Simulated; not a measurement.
# Lu2Al16Fe8F, r2SCAN: a self-consistent calculation at fixed positions

Program: an electronic-structure code (development build), plane waves with its own PAW datasets. The cell is a crystal's, with a point defect. It was generated, and needn't be a real material.

## Input

Lengths are in Å, energies in eV and positions fractional. Keys for the starting density, mixing and convergence are left out.

```yaml
crystal:
  lattice:
    - [-4.650365, 4.515734, 7.857488]
    - [4.519773, -4.546256, 2.56146]
    - [4.57374, 4.534927, -2.674413]
  atoms:
    - { symbol: Lu, position: [0.012635, 0.990809, 0.016234] }
    - { symbol: Lu, position: [0.513189, 0.499842, 0.989852] }
    - { symbol: Al, position: [0.233655, 0.025744, 0.758804] }
    - { symbol: Al, position: [0.759493, 0.541401, 0.758632] }
    - { symbol: Al, position: [0.127881, 0.357413, 0.783233] }
    - { symbol: Al, position: [0.659979, 0.875251, 0.757823] }
    - { symbol: Al, position: [0.257135, 0.48528, 0.246548] }
    - { symbol: Al, position: [0.756529, 0.009165, 0.219363] }
    - { symbol: Al, position: [0.366616, 0.138267, 0.216954] }
    - { symbol: Al, position: [0.857995, 0.638668, 0.206918] }
    - { symbol: Al, position: [0.991181, 0.355552, 0.343321] }
    - { symbol: Al, position: [0.504331, 0.847344, 0.331979] }
    - { symbol: Al, position: [0.178997, 0.833087, 0.367462] }
    - { symbol: Al, position: [0.663552, 0.343918, 0.332095] }
    - { symbol: Al, position: [0.0159, 0.688412, 0.675184] }
    - { symbol: Al, position: [0.483189, 0.150093, 0.656397] }
    - { symbol: Al, position: [0.321234, 0.6537, 0.640853] }
    - { symbol: Al, position: [0.822613, 0.164814, 0.623361] }
    - { symbol: Fe, position: [0.242384, 0.230907, 0.502994] }
    - { symbol: Fe, position: [0.756747, 0.779798, 0.511104] }
    - { symbol: Fe, position: [0.234947, 0.761818, 0.015588] }
    - { symbol: Fe, position: [0.761832, 0.23942, 0.032345] }
    - { symbol: Fe, position: [0.024496, 0.010058, 0.52091] }
    - { symbol: Fe, position: [0.496829, 0.513079, 0.497038] }
    - { symbol: Fe, position: [0.990008, 0.502458, 0.012197] }
    - { symbol: Fe, position: [0.492597, 0.014714, 0.993844] }
    - { symbol: F, position: [0.874979, 0.339677, 0.489016] }
kpoints:
  mp_grid: { grid: [2, 3, 3], shift: [0.5, 0.0, 0.5] }
magnetization:
  spin_polarized: false
scf:
  occupations: { method: fermi_dirac }
  lower_state_search: "off"
hamiltonian:
  pseudopotentials: { kind: paw }
  xc: r2scan
basis:
  ecutwfc: 500
```

## Result

- Free energy: -74828.5806 eV per cell, -2771.4289 eV per atom (its zero depends on the PAW datasets)
- Energy extrapolated to zero smearing: -74828.0941 eV per cell
- Valence electrons: 233
- k-points at the start of the run: 9
- Spin: not polarised

Electrons near each atom are the smooth valence density's integral over a sphere (radii in Å: Lu 1.40, Al 1.40, Fe 1.40, F 0.96). The spheres may overlap, only waves up to 11 Å⁻¹ are summed, and the values aren't ionic charges.

| Atom | Electrons |
|---|---|
| Lu 1 | 22.76 |
| Lu 2 | 22.74 |
| Al 3 | 2.49 |
| Al 4 | 2.17 |
| Al 5 | 2.13 |
| Al 6 | 2.22 |
| Al 7 | 2.18 |
| Al 8 | 2.38 |
| Al 9 | 2.19 |
| Al 10 | 2.18 |
| Al 11 | 2.73 |
| Al 12 | 2.03 |
| Al 13 | 2.18 |
| Al 14 | 2.17 |
| Al 15 | 2.18 |
| Al 16 | 2.02 |
| Al 17 | 2.04 |
| Al 18 | 3.01 |
| Fe 19 | 15.82 |
| Fe 20 | 15.79 |
| Fe 21 | 15.69 |
| Fe 22 | 15.89 |
| Fe 23 | 15.96 |
| Fe 24 | 15.70 |
| Fe 25 | 15.71 |
| Fe 26 | 15.63 |
| F 27 | 6.95 |

Long-wave Fourier components of the smooth valence density, as its integral over the cell times exp(-iG·r), in electrons:

| h k l | d, Å | Re | Im |
|---|---|---|---|
| 1 0 0 | 9.009 | 9.04 | 2.42 |
| 1 0 -1 | 6.482 | -4.68 | 1.43 |
| 1 -1 0 | 6.428 | 32.6 | -6.28 |
| 0 0 1 | 6.411 | 30.9 | -3.47 |
| 0 1 0 | 6.351 | 3.48 | -5.12 |
| 0 1 -1 | 5.241 | 3.68 | 4.31 |
| 2 0 -1 | 4.569 | 37.0 | -9.17 |
| 2 -1 0 | 4.552 | -14.6 | -8.65 |
| 1 -1 -1 | 4.546 | -58.6 | -18.7 |
| 1 -1 1 | 4.533 | -57.5 | -2.83 |
| 1 1 -1 | 4.527 | 35.4 | 11.7 |
| 2 0 0 | 4.505 | 35.8 | -1.72 |
| 1 0 1 | 4.495 | -1.27 | -3.96 |
| 1 1 0 | 4.471 | 39.2 | -10.3 |

This state isn't known to be the ground state.
